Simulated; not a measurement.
# O6Ba2MoCo, PBE +U: a self-consistent calculation at fixed positions

Program: an electronic-structure code (development build), plane waves with its own PAW datasets. The cell matches entry 4031513 of the Crystallography Open Database, at 1.033 times its volume per atom.

## Input

Lengths are in Å, energies in eV and positions fractional. Keys for the starting density, mixing and convergence are left out.

```yaml
crystal:
  lattice:
    - [0.0, 4.08693391, 4.08693391]
    - [4.08693391, 0.0, 4.08693391]
    - [4.08693391, 4.08693391, 0.0]
  atoms:
    - { symbol: O, position: [0.7386, 0.2614, 0.2614] }
    - { symbol: O, position: [0.2614, 0.7386, 0.2614] }
    - { symbol: O, position: [0.2614, 0.7386, 0.7386] }
    - { symbol: O, position: [0.7386, 0.2614, 0.7386] }
    - { symbol: O, position: [0.2614, 0.2614, 0.7386] }
    - { symbol: O, position: [0.7386, 0.7386, 0.2614] }
    - { symbol: Ba, position: [0.25, 0.25, 0.25] }
    - { symbol: Ba, position: [0.75, 0.75, 0.75] }
    - { symbol: Mo, position: [0.5, 0.5, 0.5], spin: 2.0 }
    - { symbol: Co, position: [0.0, 0.0, 0.0], spin: -3.0 }
kpoints:
  mp_grid: { grid: [4, 4, 4], shift: [0.0, 0.0, 0.0] }
magnetization:
  spin_polarized: true
scf:
  occupations: { method: gaussian, width: 0.2652 }
hamiltonian:
  pseudopotentials: { kind: paw }
  xc: pbe
  hubbard:
    projectors: all-electron-ortho-atomic
    sites:
      - { species: Co, l: d, u_eff: 1.43 }
      - { species: Mo, l: d, u_eff: 2.08 }
basis:
  ecutwfc: 420
```

## Result

- Free energy: -25390.1661 eV per cell, -2539.0166 eV per atom (its zero depends on the PAW datasets)
- Energy extrapolated to zero smearing: -25390.1647 eV per cell
- Valence electrons: 87
- k-points at the start of the run: 36 (the crystal's symmetry wasn't imposed)
- Spin: collinear
- Total spin moment of the cell: about -3.0 μB

Electrons near each atom are the smooth valence density's integral over a sphere (radii in Å: O 0.95, Ba 1.40, Mo 1.40, Co 1.39). The spheres may overlap, only waves up to 11 Å⁻¹ are summed, and the values aren't ionic charges. The spin moments are the program's own, from other spheres that don't overlap.

| Atom | Electrons | Spin moment, μB |
|---|---|---|
| O 1 | 5.69 | -0.05 |
| O 2 | 5.69 | -0.05 |
| O 3 | 5.69 | -0.05 |
| O 4 | 5.69 | -0.05 |
| O 5 | 5.69 | -0.05 |
| O 6 | 5.69 | -0.05 |
| Ba 7 | 7.38 | 0.00 |
| Ba 8 | 7.38 | 0.00 |
| Mo 9 | 13.48 | 0.00 |
| Co 10 | 16.33 | -2.56 |

Long-wave Fourier components of the smooth valence density, as its integral over the cell times exp(-iG·r), in electrons:

| h k l | d, Å | Re | Im |
|---|---|---|---|
| 0 0 1 | 4.719 | 1.88 | 0.00 |
| 0 1 0 | 4.719 | 1.89 | 0.00 |
| 1 0 0 | 4.719 | 1.88 | 0.00 |
| 1 1 1 | 4.719 | 1.88 | 0.00 |
| 0 1 1 | 4.087 | 23.4 | 0.00 |
| 1 0 1 | 4.087 | 23.4 | 0.00 |
| 1 1 0 | 4.087 | 23.4 | 0.00 |
| 0 1 -1 | 2.890 | 17.2 | 0.00 |
| 1 0 -1 | 2.890 | 17.1 | 0.00 |
| 1 1 2 | 2.890 | 17.1 | 0.00 |
| 1 2 1 | 2.890 | 17.2 | 0.00 |
| 1 -1 0 | 2.890 | 17.2 | 0.00 |
| 2 1 1 | 2.890 | 17.1 | 0.00 |
| 1 1 -1 | 2.465 | 5.76 | 0.00 |

This state isn't known to be the ground state.
